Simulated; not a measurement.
# S2Si2Au, PBE: a self-consistent calculation at fixed positions

Program: an electronic-structure code (development build), plane waves with its own PAW datasets. The cell is a known structure type with other elements put in, at an estimated volume. It was generated, and needn't be a real material.

## Input

Lengths are in Å, energies in eV and positions fractional. Keys for the starting density, mixing and convergence are left out.

```yaml
crystal:
  lattice:
    - [0.0, 4.239213, 0.0]
    - [4.239213, 0.0, 0.0]
    - [2.119607, 2.119607, -5.036542]
  atoms:
    - { symbol: S, position: [0.75, 0.25, 0.5] }
    - { symbol: S, position: [0.25, 0.75, 0.5] }
    - { symbol: Si, position: [0.39, 0.39, 0.22] }
    - { symbol: Si, position: [0.61, 0.61, 0.78] }
    - { symbol: Au, position: [0.0, 0.0, 0.0] }
kpoints:
  mp_grid: { grid: [5, 5, 4], shift: [0.0, 0.0, 0.5] }
magnetization:
  spin_polarized: false
scf:
  occupations: { method: fermi_dirac }
  lower_state_search: "off"
hamiltonian:
  pseudopotentials: { kind: paw }
  xc: pbe
basis:
  ecutwfc: 420
```

## Result

- Free energy: -16222.5328 eV per cell, -3244.5066 eV per atom (its zero depends on the PAW datasets)
- Energy extrapolated to zero smearing: -16222.4750 eV per cell
- Valence electrons: 39
- k-points at the start of the run: 30
- Spin: not polarised

Electrons near each atom are the smooth valence density's integral over a sphere (radii in Å: S 1.32, Si 1.40, Au 1.40). The spheres may overlap, only waves up to 11 Å⁻¹ are summed, and the values aren't ionic charges.

| Atom | Electrons |
|---|---|
| S 1 | 5.26 |
| S 2 | 5.26 |
| Si 3 | 3.22 |
| Si 4 | 3.22 |
| Au 5 | 17.68 |

Long-wave Fourier components of the smooth valence density, as its integral over the cell times exp(-iG·r), in electrons:

| h k l | d, Å | Re | Im |
|---|---|---|---|
| 0 0 1 | 5.037 | 7.88 | 0.00 |
| 0 1 0 | 3.907 | 11.4 | 0.00 |
| 0 1 1 | 3.907 | 11.4 | 0.00 |
| 1 0 0 | 3.907 | 11.4 | 0.00 |
| 1 0 1 | 3.907 | 11.4 | 0.00 |
| 1 1 1 | 2.998 | 8.53 | 0.00 |
| 1 -1 0 | 2.998 | 8.55 | 0.00 |
| 0 1 2 | 2.632 | 10.8 | 0.00 |
| 0 1 -1 | 2.632 | 10.8 | 0.00 |
| 1 0 2 | 2.632 | 10.8 | 0.00 |
| 1 0 -1 | 2.632 | 10.8 | 0.00 |
| 1 1 0 | 2.576 | 14.1 | 0.00 |
| 1 -1 1 | 2.576 | 14.1 | 0.00 |
| 1 -1 -1 | 2.576 | 14.1 | 0.00 |

This state isn't known to be the ground state.
